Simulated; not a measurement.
# SrAs2Cu4, PBEsol with spin-orbit coupling: a self-consistent calculation at fixed positions

Program: an electronic-structure code (development build), plane waves with its own PAW datasets. The cell matches entry 1521016 of the Crystallography Open Database, at 0.997 times its volume per atom.

## Input

Lengths are in Å, energies in eV and positions fractional. Keys for the starting density, mixing and convergence are left out.

```yaml
crystal:
  lattice:
    - [2.099259, 3.636018, 0.0]
    - [-2.099259, 3.636018, 0.0]
    - [0.0, -2.424012, 7.808992]
  atoms:
    - { symbol: Sr, position: [0.0, 0.0, 0.0] }
    - { symbol: As, position: [0.2474, 0.2474, 0.7422] }
    - { symbol: As, position: [0.7526, 0.7526, 0.2578] }
    - { symbol: Cu, position: [0.1434, 0.1434, 0.4302] }
    - { symbol: Cu, position: [0.8566, 0.8566, 0.5698] }
    - { symbol: Cu, position: [0.4385, 0.4385, 0.3155] }
    - { symbol: Cu, position: [0.5615, 0.5615, 0.6845] }
kpoints:
  mp_grid: { grid: [5, 5, 3], shift: [0.5, 0.5, 0.5] }
magnetization:
  noncollinear: true
  spin_orbit: true
scf:
  occupations: { method: fermi_dirac }
hamiltonian:
  pseudopotentials: { kind: paw_fr }
  xc: pbesol
basis:
  ecutwfc: 420
```

## Result

- Free energy: -39478.1081 eV per cell, -5639.7297 eV per atom (its zero depends on the PAW datasets)
- Energy extrapolated to zero smearing: -39478.0859 eV per cell
- Valence electrons: 116
- k-points at the start of the run: 24
- Spin: spinor wavefunctions, with every site's spin moment under 0.01 μB

Electrons near each atom are the smooth valence density's integral over a sphere (radii in Å: Sr 1.40, As 1.40, Cu 1.40). The spheres may overlap, only waves up to 11 Å⁻¹ are summed, and the values aren't ionic charges.

| Atom | Electrons |
|---|---|
| Sr 1 | 8.05 |
| As 2 | 14.29 |
| As 3 | 14.29 |
| Cu 4 | 18.68 |
| Cu 5 | 18.68 |
| Cu 6 | 18.69 |
| Cu 7 | 18.69 |

Long-wave Fourier components of the smooth valence density, as its integral over the cell times exp(-iG·r), in electrons:

| h k l | d, Å | Re | Im |
|---|---|---|---|
| 0 0 1 | 7.809 | -40.1 | 0.00 |
| 0 0 2 | 3.905 | -18.5 | 0.00 |
| 0 1 0 | 3.593 | -3.61 | 0.00 |
| 1 0 0 | 3.593 | -3.61 | 0.00 |
| 1 1 -1 | 3.593 | -3.61 | 0.00 |
| 0 1 -1 | 3.473 | -1.52 | 0.00 |
| 1 0 -1 | 3.473 | -1.52 | 0.00 |
| 1 1 0 | 3.473 | -1.50 | 0.00 |
| 0 1 1 | 3.089 | -0.42 | 0.00 |
| 1 0 1 | 3.089 | -0.42 | 0.00 |
| 1 1 -2 | 3.089 | -0.44 | 0.00 |
| 0 1 -2 | 2.873 | 10.1 | 0.00 |
| 1 0 -2 | 2.873 | 10.1 | 0.00 |
| 1 1 1 | 2.873 | 10.1 | 0.00 |

This state isn't known to be the ground state.
